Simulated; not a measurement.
# K2CdSe2O6, revPBE with spin-orbit coupling: a self-consistent calculation at fixed positions

Program: an electronic-structure code (development build), plane waves with its own PAW datasets. The cell matches entry 1560327 of the Crystallography Open Database, at 1.016 times its volume per atom.

## Input

Lengths are in Å, energies in eV and positions fractional. Keys for the starting density, mixing and convergence are left out.

```yaml
crystal:
  lattice:
    - [5.728483, 0.0, 0.0]
    - [-2.864241, 4.961012, 0.0]
    - [0.0, -3.307338, 6.350547]
  atoms:
    - { symbol: K, position: [0.80396, 0.60782, 0.41178] }
    - { symbol: K, position: [0.19604, 0.39218, 0.58822] }
    - { symbol: Cd, position: [0.0, 0.0, 0.0] }
    - { symbol: Se, position: [0.624, 0.2479, 0.8719] }
    - { symbol: Se, position: [0.376, 0.7521, 0.1281] }
    - { symbol: O, position: [0.74196, 0.01822, 0.76018] }
    - { symbol: O, position: [0.74196, 0.48392, 0.76018] }
    - { symbol: O, position: [0.27626, 0.01822, 0.76018] }
    - { symbol: O, position: [0.25804, 0.98178, 0.23982] }
    - { symbol: O, position: [0.72374, 0.98178, 0.23982] }
    - { symbol: O, position: [0.25804, 0.51608, 0.23982] }
kpoints:
  mp_grid: { grid: [4, 4, 3], shift: [0.0, 0.5, 0.5] }
magnetization:
  noncollinear: true
  spin_orbit: true
scf:
  occupations: { method: fermi_dirac }
hamiltonian:
  pseudopotentials: { kind: paw_fr }
  xc: revpbe
basis:
  ecutwfc: 420
```

## Result

- Free energy: -25703.1907 eV per cell, -2336.6537 eV per atom (its zero depends on the PAW datasets)
- Energy extrapolated to zero smearing: -25703.1907 eV per cell
- Valence electrons: 106
- k-points at the start of the run: 24
- Spin: spinor wavefunctions, with every site's spin moment under 0.01 μB

Electrons near each atom are the smooth valence density's integral over a sphere (radii in Å: K 1.40, Cd 1.40, Se 1.40, O 0.95). The spheres may overlap, only waves up to 11 Å⁻¹ are summed, and the values aren't ionic charges.

| Atom | Electrons |
|---|---|
| K 1 | 7.84 |
| K 2 | 7.84 |
| Cd 3 | 18.63 |
| Se 4 | 16.92 |
| Se 5 | 16.92 |
| O 6 | 5.76 |
| O 7 | 5.76 |
| O 8 | 5.76 |
| O 9 | 5.76 |
| O 10 | 5.76 |
| O 11 | 5.76 |

Long-wave Fourier components of the smooth valence density, as its integral over the cell times exp(-iG·r), in electrons:

| h k l | d, Å | Re | Im |
|---|---|---|---|
| 0 0 1 | 6.351 | 26.9 | 0.00 |
| 1 -1 0 | 4.801 | -0.42 | 0.00 |
| 0 1 -1 | 4.801 | -0.40 | 0.00 |
| 1 0 0 | 4.801 | -0.40 | 0.00 |
| 0 1 0 | 4.400 | 16.8 | 0.00 |
| 1 0 -1 | 4.400 | 16.8 | 0.00 |
| 1 -1 1 | 4.400 | 16.8 | 0.00 |
| 1 -1 -1 | 3.436 | -15.8 | 0.00 |
| 0 1 -2 | 3.436 | -15.8 | 0.00 |
| 1 0 1 | 3.436 | -15.8 | 0.00 |
| 0 0 2 | 3.175 | -9.61 | 0.00 |
| 0 1 1 | 3.022 | 42.5 | 0.00 |
| 1 0 -2 | 3.022 | 42.5 | 0.00 |
| 1 -1 2 | 3.022 | 42.5 | 0.00 |

This state isn't known to be the ground state.
